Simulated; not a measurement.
# Hg3Sr3O6, revPBE: a self-consistent calculation at fixed positions

Program: an electronic-structure code (development build), plane waves with its own PAW datasets. The cell is a known structure type with other elements put in, at an estimated volume, with no exact symmetry. It was generated, and needn't be a real material.

## Input

Lengths are in Å, energies in eV and positions fractional. Keys for the starting density, mixing and convergence are left out.

```yaml
crystal:
  lattice:
    - [3.77946054, 0.00787984, -0.01000622]
    - [-1.88290657, 3.26679892, 0.00101591]
    - [-0.04957442, -0.02281172, 18.63274352]
  atoms:
    - { symbol: Hg, position: [0.388636, 0.006233, 0.668266] }
    - { symbol: Hg, position: [0.001812, 0.375592, 0.335219] }
    - { symbol: Hg, position: [0.617628, 0.617276, 0.00416] }
    - { symbol: Sr, position: [0.36227, 0.006371, 0.168076] }
    - { symbol: Sr, position: [0.051506, 0.413434, 0.832689] }
    - { symbol: Sr, position: [0.647383, 0.621396, 0.503605] }
    - { symbol: O, position: [0.609476, 0.602115, 0.114542] }
    - { symbol: O, position: [0.381038, 0.043851, 0.765974] }
    - { symbol: O, position: [0.000155, 0.368529, 0.433586] }
    - { symbol: O, position: [0.600935, 0.610366, 0.903727] }
    - { symbol: O, position: [0.000476, 0.366235, 0.226432] }
    - { symbol: O, position: [0.347427, 0.98657, 0.561702] }
kpoints:
  mp_grid: { grid: [6, 6, 1], shift: [0.0, 0.0, 0.5] }
magnetization:
  spin_polarized: false
scf:
  occupations: { method: fermi_dirac, width: 0.0483 }
  lower_state_search: "off"
hamiltonian:
  pseudopotentials: { kind: paw }
  xc: revpbe
basis:
  ecutwfc: 420
```

## Result

- Free energy: -55534.5435 eV per cell, -4627.8786 eV per atom (its zero depends on the PAW datasets)
- Energy extrapolated to zero smearing: -55534.5435 eV per cell
- Valence electrons: 126
- k-points at the start of the run: 20
- Spin: not polarised

Electrons near each atom are the smooth valence density's integral over a sphere (radii in Å: Hg 1.40, Sr 1.40, O 0.95). The spheres may overlap, only waves up to 11 Å⁻¹ are summed, and the values aren't ionic charges.

| Atom | Electrons |
|---|---|
| Hg 1 | 19.08 |
| Hg 2 | 19.02 |
| Hg 3 | 18.92 |
| Sr 4 | 8.30 |
| Sr 5 | 8.18 |
| Sr 6 | 8.19 |
| O 7 | 5.65 |
| O 8 | 5.77 |
| O 9 | 5.77 |
| O 10 | 5.74 |
| O 11 | 5.66 |
| O 12 | 5.68 |

Long-wave Fourier components of the smooth valence density, as the integral over the cell of the density times exp(-iG·r), in electrons:

| h k l | d, Å | Re | Im |
|---|---|---|---|
| 0 0 1 | 18.633 | -0.25 | -0.84 |
| 0 0 2 | 9.316 | -0.58 | -1.61 |
| 0 0 3 | 6.211 | 15.8 | -1.52 |
| 0 0 4 | 4.658 | -0.13 | 1.60 |
| 0 0 5 | 3.727 | 0.98 | 3.37 |
| 1 0 0 | 3.278 | -12.5 | -2.53 |
| 0 1 0 | 3.271 | -13.6 | -2.32 |
| 1 -1 0 | 3.267 | -9.74 | -1.07 |
| 1 0 -1 | 3.232 | -25.5 | 37.9 |
| 1 0 1 | 3.226 | -4.62 | -9.57 |
| 0 1 -1 | 3.223 | -5.83 | -6.94 |
| 0 1 1 | 3.220 | -23.6 | 38.3 |
| 1 -1 -1 | 3.219 | 7.99 | 1.15 |
| 1 -1 1 | 3.216 | 45.8 | 0.17 |

This state isn't known to be the ground state.
